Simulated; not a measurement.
# Ni6Mn6, PBE: a self-consistent calculation at fixed positions

Program: an electronic-structure code (development build), plane waves with its own PAW datasets. The cell is a slab in vacuum. It was generated, and needn't be a real material.

## Input

Lengths are in Å, energies in eV and positions fractional. Keys for the starting density, mixing and convergence are left out.

```yaml
crystal:
  lattice:
    - [2.95211, 0.0, 0.0]
    - [0.045038, -2.939456, 0.0]
    - [0.0, 0.0, 33.45556364]
  atoms:
    - { symbol: Ni, position: [0.498753, 0.468264, 0.29980931] }
    - { symbol: Ni, position: [0.506607, 0.47649, 0.39008048] }
    - { symbol: Ni, position: [0.560381, 0.473748, 0.47876988] }
    - { symbol: Ni, position: [0.550323, 0.453621, 0.56746549] }
    - { symbol: Ni, position: [0.576566, 0.442657, 0.65575456] }
    - { symbol: Ni, position: [0.617256, 0.417152, 0.74593165] }
    - { symbol: Mn, position: [0.008961, 0.988919, 0.25406836] }
    - { symbol: Mn, position: [0.018783, 0.004524, 0.34367291] }
    - { symbol: Mn, position: [0.052676, 0.949522, 0.43387662] }
    - { symbol: Mn, position: [0.0493, 0.968072, 0.52277994] }
    - { symbol: Mn, position: [0.073434, 0.936102, 0.6146968] }
    - { symbol: Mn, position: [0.073759, 0.917489, 0.7036587] }
kpoints:
  mp_grid: { grid: [6, 6, 1], shift: [0.0, 0.5, 0.0] }
magnetization:
  spin_polarized: false
scf:
  occupations: { method: cold, width: 0.0334 }
  lower_state_search: "off"
hamiltonian:
  pseudopotentials: { kind: paw }
  xc: pbe
efield:
  axis: 3
  dipole_correction: true
basis:
  ecutwfc: 420
```

## Result

- Free energy: -58421.5299 eV per cell, -4868.4608 eV per atom (its zero depends on the PAW datasets)
- Energy extrapolated to zero smearing: -58421.5284 eV per cell
- Valence electrons: 198
- k-points at the start of the run: 18
- Spin: not polarised

Electrons near each atom are the smooth valence density's integral over a sphere (radii in Å: Ni 1.38, Mn 1.40). The spheres may overlap, only waves up to 11 Å⁻¹ are summed, and the values aren't ionic charges.

| Atom | Electrons |
|---|---|
| Ni 1 | 17.68 |
| Ni 2 | 17.69 |
| Ni 3 | 17.72 |
| Ni 4 | 17.65 |
| Ni 5 | 17.72 |
| Ni 6 | 17.35 |
| Mn 7 | 14.15 |
| Mn 8 | 14.51 |
| Mn 9 | 14.56 |
| Mn 10 | 14.57 |
| Mn 11 | 14.56 |
| Mn 12 | 14.48 |

Long-wave Fourier components of the smooth valence density, as the integral over the cell of the density times exp(-iG·r), in electrons:

| h k l | d, Å | Re | Im |
|---|---|---|---|
| 0 0 1 | 33.456 | -117 | 2.23 |
| 0 0 2 | 16.728 | -13.3 | 0.23 |
| 0 0 3 | 11.152 | 36.6 | -2.34 |
| 0 0 4 | 8.364 | 13.5 | -0.21 |
| 0 0 5 | 6.691 | -20.1 | 1.45 |
| 0 0 6 | 5.576 | -12.6 | 2.61 |
| 0 0 7 | 4.779 | 11.2 | -3.67 |
| 0 0 8 | 4.182 | 13.9 | -3.48 |
| 0 0 9 | 3.717 | -8.58 | 7.21 |
| 0 0 10 | 3.346 | -12.3 | 3.40 |
| 0 0 11 | 3.041 | 5.48 | -18.0 |
| 1 0 0 | 2.952 | -16.0 | 7.50 |
| 1 0 1 | 2.940 | 1.45 | -9.64 |
| 1 0 -1 | 2.940 | 21.6 | 7.03 |

This state isn't known to be the ground state. Spin polarisation was switched off, and a magnetic state may lie much lower.
